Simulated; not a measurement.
# Bi8Ir4, PBE: a self-consistent calculation at fixed positions

Program: an electronic-structure code (development build), plane waves with its own PAW datasets. The cell is a known structure type with other elements put in, then strained and with its atoms displaced. It was generated, and needn't be a real material.

## Input

Lengths are in Å, energies in eV and positions fractional. Keys for the starting density, mixing and convergence are left out.

```yaml
crystal:
  lattice:
    - [6.922027, -0.0196, 0.112639]
    - [-0.019243, 6.987517, -0.020334]
    - [-3.140008, -0.009265, 6.224165]
  atoms:
    - { symbol: Bi, position: [0.359695, 0.357838, 0.172009] }
    - { symbol: Bi, position: [0.65513, 0.864189, 0.332735] }
    - { symbol: Bi, position: [0.630074, 0.629317, 0.822948] }
    - { symbol: Bi, position: [0.355475, 0.137016, 0.65789] }
    - { symbol: Bi, position: [0.16573, 0.624551, 0.361375] }
    - { symbol: Bi, position: [0.846862, 0.135151, 0.124768] }
    - { symbol: Bi, position: [0.847665, 0.355319, 0.623744] }
    - { symbol: Bi, position: [0.154846, 0.868493, 0.858928] }
    - { symbol: Ir, position: [0.267234, 0.992925, 0.290397] }
    - { symbol: Ir, position: [0.736623, 0.502974, 0.230839] }
    - { symbol: Ir, position: [0.739424, 0.0142, 0.736179] }
    - { symbol: Ir, position: [0.281654, 0.492168, 0.794102] }
kpoints:
  mp_grid: { grid: [3, 3, 3], shift: [0.0, 0.0, 0.5] }
magnetization:
  spin_polarized: false
scf:
  occupations: { method: fermi_dirac }
  lower_state_search: "off"
hamiltonian:
  pseudopotentials: { kind: paw }
  xc: pbe
basis:
  ecutwfc: 420
```

## Result

- Free energy: -146912.6934 eV per cell, -12242.7245 eV per atom (its zero depends on the PAW datasets)
- Energy extrapolated to zero smearing: -146912.6466 eV per cell
- Valence electrons: 188
- k-points at the start of the run: 14
- Spin: not polarised

Electrons near each atom are the smooth valence density's integral over a sphere (radii in Å: Bi 1.40, Ir 1.40). The spheres may overlap, only waves up to 11 Å⁻¹ are summed, and the values aren't ionic charges.

| Atom | Electrons |
|---|---|
| Bi 1 | 12.99 |
| Bi 2 | 12.91 |
| Bi 3 | 12.97 |
| Bi 4 | 13.02 |
| Bi 5 | 12.88 |
| Bi 6 | 12.92 |
| Bi 7 | 12.90 |
| Bi 8 | 12.85 |
| Ir 9 | 16.02 |
| Ir 10 | 16.01 |
| Ir 11 | 16.06 |
| Ir 12 | 16.06 |

Long-wave Fourier components of the smooth valence density, as its integral over the cell times exp(-iG·r), in electrons:

| h k l | d, Å | Re | Im |
|---|---|---|---|
| 0 1 0 | 6.987 | 0.07 | -3.18 |
| 0 0 1 | 6.274 | -1.01 | -0.17 |
| 1 0 0 | 6.231 | -10.3 | -0.39 |
| 1 0 -1 | 5.886 | 0.01 | 1.74 |
| 0 1 -1 | 4.682 | -6.25 | -1.47 |
| 1 -1 0 | 4.668 | 0.77 | 1.58 |
| 0 1 1 | 4.655 | -2.13 | 1.88 |
| 1 1 0 | 4.633 | 5.36 | 0.26 |
| 1 -1 -1 | 4.506 | 35.4 | 2.43 |
| 1 1 -1 | 4.498 | 35.0 | -0.12 |
| 1 0 1 | 3.690 | -0.01 | -0.82 |
| 0 2 0 | 3.494 | 36.3 | -0.77 |
| 1 0 -2 | 3.476 | -7.06 | 0.81 |
| 2 0 -1 | 3.454 | 2.51 | -3.73 |

This state isn't known to be the ground state.
